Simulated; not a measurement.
# Mn2BaF2, a composed functional: a self-consistent calculation at fixed positions

Program: an electronic-structure code (development build), plane waves with its own PAW datasets. The cell is a known structure type with other elements put in, at an estimated volume. It was generated, and needn't be a real material.

## Input

Lengths are in Å, energies in eV and positions fractional. Keys for the starting density, mixing and convergence are left out.

```yaml
crystal:
  lattice:
    - [0.0, 3.66289594, 0.0]
    - [3.66289594, 0.0, 0.0]
    - [1.83144797, 1.83144797, -5.93408176]
  atoms:
    - { symbol: Mn, position: [0.75, 0.25, 0.5], spin: 4.5 }
    - { symbol: Mn, position: [0.25, 0.75, 0.5], spin: 4.5 }
    - { symbol: Ba, position: [0.0, 0.0, 0.0], spin: 0.0 }
    - { symbol: F, position: [0.3456, 0.3456, 0.3088], spin: 0.0 }
    - { symbol: F, position: [0.6544, 0.6544, 0.6912], spin: 0.0 }
kpoints:
  mp_grid: { grid: [3, 3, 2], shift: [0, 0, 0] }
magnetization:
  spin_polarized: true
scf:
  occupations: { method: fermi_dirac }
hamiltonian:
  pseudopotentials: { kind: paw }
  xc:
    exchange: pbe
    correlation: pbe
    exx: { coeff: 0.243, omega: 0.311 }
basis:
  ecutwfc: 420
```

## Result

The hybrid ran on the mesh above. Its free energy and density were then corrected to a 5×5×3 mesh, by adding the change that a PBE run showed between the two meshes.

- Free energy: -15364.5123 eV per cell, -3072.9025 eV per atom (its zero depends on the PAW datasets)
- Valence electrons: 54
- k-points at the start of the run: 8
- Spin: collinear
- Total spin moment of the cell: about 8.2 μB

Electrons near each atom are the smooth valence density's integral over a sphere (radii in Å: Mn 1.40, Ba 1.40, F 0.96). The spheres may overlap, only waves up to 11 Å⁻¹ are summed, and the values aren't ionic charges. The spin moments are the program's own, from other spheres that don't overlap.

| Atom | Electrons | Spin moment, μB |
|---|---|---|
| Mn 1 | 14.42 | 3.87 |
| Mn 2 | 14.42 | 3.87 |
| Ba 3 | 7.48 | -0.25 |
| F 4 | 6.78 | 0.09 |
| F 5 | 6.78 | 0.09 |

Long-wave Fourier components of the smooth valence density, as its integral over the cell times exp(-iG·r), in electrons:

| h k l | d, Å | Re | Im |
|---|---|---|---|
| 0 0 1 | 5.934 | -24.4 | 0.00 |
| 0 1 0 | 3.500 | -2.07 | 0.00 |
| 0 1 1 | 3.500 | -2.07 | 0.00 |
| 1 0 0 | 3.500 | -2.07 | 0.00 |
| 1 0 1 | 3.500 | -2.07 | 0.00 |
| 0 0 2 | 2.967 | 15.9 | 0.00 |
| 0 1 2 | 2.688 | 12.4 | 0.00 |
| 0 1 -1 | 2.688 | 12.4 | 0.00 |
| 1 0 2 | 2.688 | 12.4 | 0.00 |
| 1 0 -1 | 2.688 | 12.4 | 0.00 |
| 1 1 1 | 2.590 | -6.21 | 0.00 |
| 1 -1 0 | 2.590 | -6.21 | 0.00 |
| 1 1 0 | 2.374 | 16.1 | 0.00 |
| 1 1 2 | 2.374 | 16.1 | 0.00 |

This state isn't known to be the ground state.
